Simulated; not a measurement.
# YGa4Ti2, PBE: a self-consistent calculation at fixed positions

Program: an electronic-structure code (development build), plane waves with its own PAW datasets. The cell matches entry 1522456 of the Crystallography Open Database, at 1.012 times its volume per atom.

## Input

Lengths are in Å, energies in eV and positions fractional. Keys for the starting density, mixing and convergence are left out.

```yaml
crystal:
  lattice:
    - [-3.36989, 3.36989, 2.753349]
    - [3.36989, -3.36989, 2.753349]
    - [3.36989, 3.36989, -2.753349]
  atoms:
    - { symbol: "Y", position: [0.0, 0.0, 0.0] }
    - { symbol: Ga, position: [0.303, 0.303, 0.606] }
    - { symbol: Ga, position: [0.303, 0.697, 0.0] }
    - { symbol: Ga, position: [0.697, 0.697, 0.394] }
    - { symbol: Ga, position: [0.697, 0.303, 0.0] }
    - { symbol: Ti, position: [0.75, 0.25, 0.5] }
    - { symbol: Ti, position: [0.25, 0.75, 0.5] }
kpoints:
  mp_grid: { grid: [4, 4, 4], shift: [0.0, 0.0, 0.0] }
magnetization:
  spin_polarized: false
scf:
  occupations: { method: fermi_dirac }
  lower_state_search: "off"
hamiltonian:
  pseudopotentials: { kind: paw }
  xc: pbe
basis:
  ecutwfc: 420
```

## Result

- Free energy: -23983.9904 eV per cell, -3426.2843 eV per atom (its zero depends on the PAW datasets)
- Energy extrapolated to zero smearing: -23983.8985 eV per cell
- Valence electrons: 87
- k-points at the start of the run: 13
- Spin: not polarised

Electrons near each atom are the smooth valence density's integral over a sphere (radii in Å: Y 1.40, Ga 1.40, Ti 1.40). The spheres may overlap, only waves up to 11 Å⁻¹ are summed, and the values aren't ionic charges.

| Atom | Electrons |
|---|---|
| Y 1 | 8.83 |
| Ga 2 | 12.23 |
| Ga 3 | 12.23 |
| Ga 4 | 12.23 |
| Ga 5 | 12.23 |
| Ti 6 | 10.88 |
| Ti 7 | 10.88 |

Long-wave Fourier components of the smooth valence density, as its integral over the cell times exp(-iG·r), in electrons:

| h k l | d, Å | Re | Im |
|---|---|---|---|
| 0 0 1 | 4.766 | -6.74 | 0.00 |
| 1 -1 0 | 4.766 | -6.74 | 0.00 |
| 1 0 0 | 4.264 | -6.58 | 0.00 |
| 0 1 -1 | 4.264 | -6.58 | 0.00 |
| 0 1 0 | 4.264 | -6.58 | 0.00 |
| 1 0 -1 | 4.264 | -6.58 | 0.00 |
| 1 -1 1 | 3.370 | -8.56 | 0.00 |
| 1 -1 -1 | 3.370 | -8.56 | 0.00 |
| 1 1 -1 | 2.753 | 26.1 | 0.00 |
| 0 1 1 | 2.644 | 13.1 | 0.00 |
| 0 1 -2 | 2.644 | 13.1 | 0.00 |
| 1 0 1 | 2.644 | 13.1 | 0.00 |
| 1 0 -2 | 2.644 | 13.1 | 0.00 |
| 1 -2 0 | 2.644 | 13.1 | 0.00 |

This state isn't known to be the ground state.
